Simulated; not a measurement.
# Au2Ag2Mg4, PBE: a self-consistent calculation at fixed positions

Program: an electronic-structure code (development build), plane waves with its own PAW datasets. The cell is a known structure type with other elements put in, then strained and with its atoms displaced. It was generated, and needn't be a real material.

## Input

Lengths are in Å, energies in eV and positions fractional. Keys for the starting density, mixing and convergence are left out.

```yaml
crystal:
  lattice:
    - [4.126584, 0.052916, 0.023442]
    - [2.001148, -5.011582, 0.044052]
    - [-0.041994, 0.049317, -7.682569]
  atoms:
    - { symbol: Au, position: [0.766404, 0.466865, 0.75995] }
    - { symbol: Au, position: [0.232848, 0.559552, 0.262146] }
    - { symbol: Ag, position: [0.047248, 0.881154, 0.741802] }
    - { symbol: Ag, position: [0.933991, 0.118886, 0.242151] }
    - { symbol: Mg, position: [0.35, 0.314613, 0.945987] }
    - { symbol: Mg, position: [0.638694, 0.707698, 0.428632] }
    - { symbol: Mg, position: [0.643301, 0.726269, 0.055092] }
    - { symbol: Mg, position: [0.329743, 0.301745, 0.529338] }
kpoints:
  mp_grid: { grid: [5, 4, 3], shift: [0.0, 0.5, 0.0] }
magnetization:
  spin_polarized: false
scf:
  occupations: { method: fermi_dirac }
  lower_state_search: "off"
hamiltonian:
  pseudopotentials: { kind: paw }
  xc: pbe
basis:
  ecutwfc: 420
```

## Result

- Free energy: -49176.5517 eV per cell, -6147.0690 eV per atom (its zero depends on the PAW datasets)
- Energy extrapolated to zero smearing: -49176.5026 eV per cell
- Valence electrons: 116
- k-points at the start of the run: 30
- Spin: not polarised

Electrons near each atom are the smooth valence density's integral over a sphere (radii in Å: Au 1.40, Ag 1.40, Mg 1.40). The spheres may overlap, only waves up to 11 Å⁻¹ are summed, and the values aren't ionic charges.

| Atom | Electrons |
|---|---|
| Au 1 | 17.96 |
| Au 2 | 18.06 |
| Ag 3 | 17.93 |
| Ag 4 | 17.97 |
| Mg 5 | 9.04 |
| Mg 6 | 9.15 |
| Mg 7 | 9.04 |
| Mg 8 | 9.06 |

Long-wave Fourier components of the smooth valence density, as its integral over the cell times exp(-iG·r), in electrons:

| h k l | d, Å | Re | Im |
|---|---|---|---|
| 0 0 1 | 7.682 | -0.29 | -2.37 |
| 0 1 0 | 5.037 | -16.1 | 3.28 |
| 0 1 -1 | 4.237 | 2.79 | 0.27 |
| 0 1 1 | 4.187 | -1.90 | -1.53 |
| 1 0 0 | 3.852 | 12.2 | 0.57 |
| 0 0 2 | 3.841 | -32.7 | 4.22 |
| 1 1 0 | 3.784 | 13.1 | 1.48 |
| 1 0 -1 | 3.451 | 7.88 | 1.35 |
| 1 0 1 | 3.436 | -9.30 | 5.49 |
| 1 1 -1 | 3.416 | -7.00 | 0.02 |
| 1 1 1 | 3.374 | 7.36 | -2.52 |
| 0 1 -2 | 3.074 | -3.10 | 3.32 |
| 0 1 2 | 3.035 | -2.18 | -10.3 |
| 1 0 -2 | 2.728 | -37.0 | 0.12 |

This state isn't known to be the ground state.
